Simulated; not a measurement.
# Hg2ErIn, PBE: a self-consistent calculation at fixed positions

Program: an electronic-structure code (development build), plane waves with its own PAW datasets. The cell is a known structure type with other elements put in, then strained and with its atoms displaced. It was generated, and needn't be a real material.

## Input

Lengths are in Å, energies in eV and positions fractional. Keys for the starting density, mixing and convergence are left out.

```yaml
crystal:
  lattice:
    - [-0.097297, 3.47825, 3.533803]
    - [3.63351, -0.192322, 3.628828]
    - [3.486029, 3.425794, -0.044841]
  atoms:
    - { symbol: Hg, position: [0.244544, 0.244955, 0.264914] }
    - { symbol: Hg, position: [0.767292, 0.7602, 0.743653] }
    - { symbol: Er, position: [0.988819, 0.974078, 0.03324] }
    - { symbol: In, position: [0.479426, 0.555855, 0.436522] }
kpoints:
  mp_grid: { grid: [4, 4, 5], shift: [0.5, 0.0, 0.5] }
magnetization:
  spin_polarized: true
scf:
  occupations: { method: fermi_dirac, width: 0.0478 }
hamiltonian:
  pseudopotentials: { kind: paw }
  xc: pbe
basis:
  ecutwfc: 420
```

## Result

- Free energy: -45313.0555 eV per cell, -11328.2639 eV per atom (its zero depends on the PAW datasets)
- Energy extrapolated to zero smearing: -45313.0283 eV per cell
- Valence electrons: 75
- k-points at the start of the run: 40
- Spin: collinear
- Total spin moment of the cell: about 2.4 μB

Electrons near each atom are the smooth valence density's integral over a sphere (radii in Å: Hg 1.40, Er 1.40, In 1.40). The spheres may overlap, only waves up to 11 Å⁻¹ are summed, and the values aren't ionic charges. The spin moments are the program's own, from other spheres that don't overlap.

| Atom | Electrons | Spin moment, μB |
|---|---|---|
| Hg 1 | 18.69 | 0.00 |
| Hg 2 | 18.72 | -0.01 |
| Er 3 | 19.99 | 2.44 |
| In 4 | 11.49 | -0.01 |

Long-wave Fourier components of the smooth valence density, as its integral over the cell times exp(-iG·r), in electrons:

| h k l | d, Å | Re | Im |
|---|---|---|---|
| 0 1 0 | 4.309 | 9.61 | 6.17 |
| 1 0 0 | 4.160 | 9.89 | -0.10 |
| 0 0 1 | 4.079 | 5.93 | -7.17 |
| 1 1 1 | 4.010 | 6.11 | -1.10 |
| 0 1 1 | 3.602 | -3.74 | 0.91 |
| 1 1 0 | 3.602 | -4.17 | 3.36 |
| 1 0 1 | 3.540 | -4.99 | 3.90 |
| 1 -1 0 | 2.615 | 40.9 | 1.36 |
| 0 1 -1 | 2.575 | 38.3 | 0.53 |
| 1 2 1 | 2.562 | 40.3 | -0.77 |
| 1 0 -1 | 2.532 | 39.4 | 1.62 |
| 2 1 1 | 2.478 | 38.8 | 0.65 |
| 1 1 2 | 2.443 | 37.5 | -1.13 |
| 0 2 1 | 2.226 | 5.68 | 3.01 |

This state isn't known to be the ground state. An open f shell has many self-consistent states, and a run often ends in a higher one.
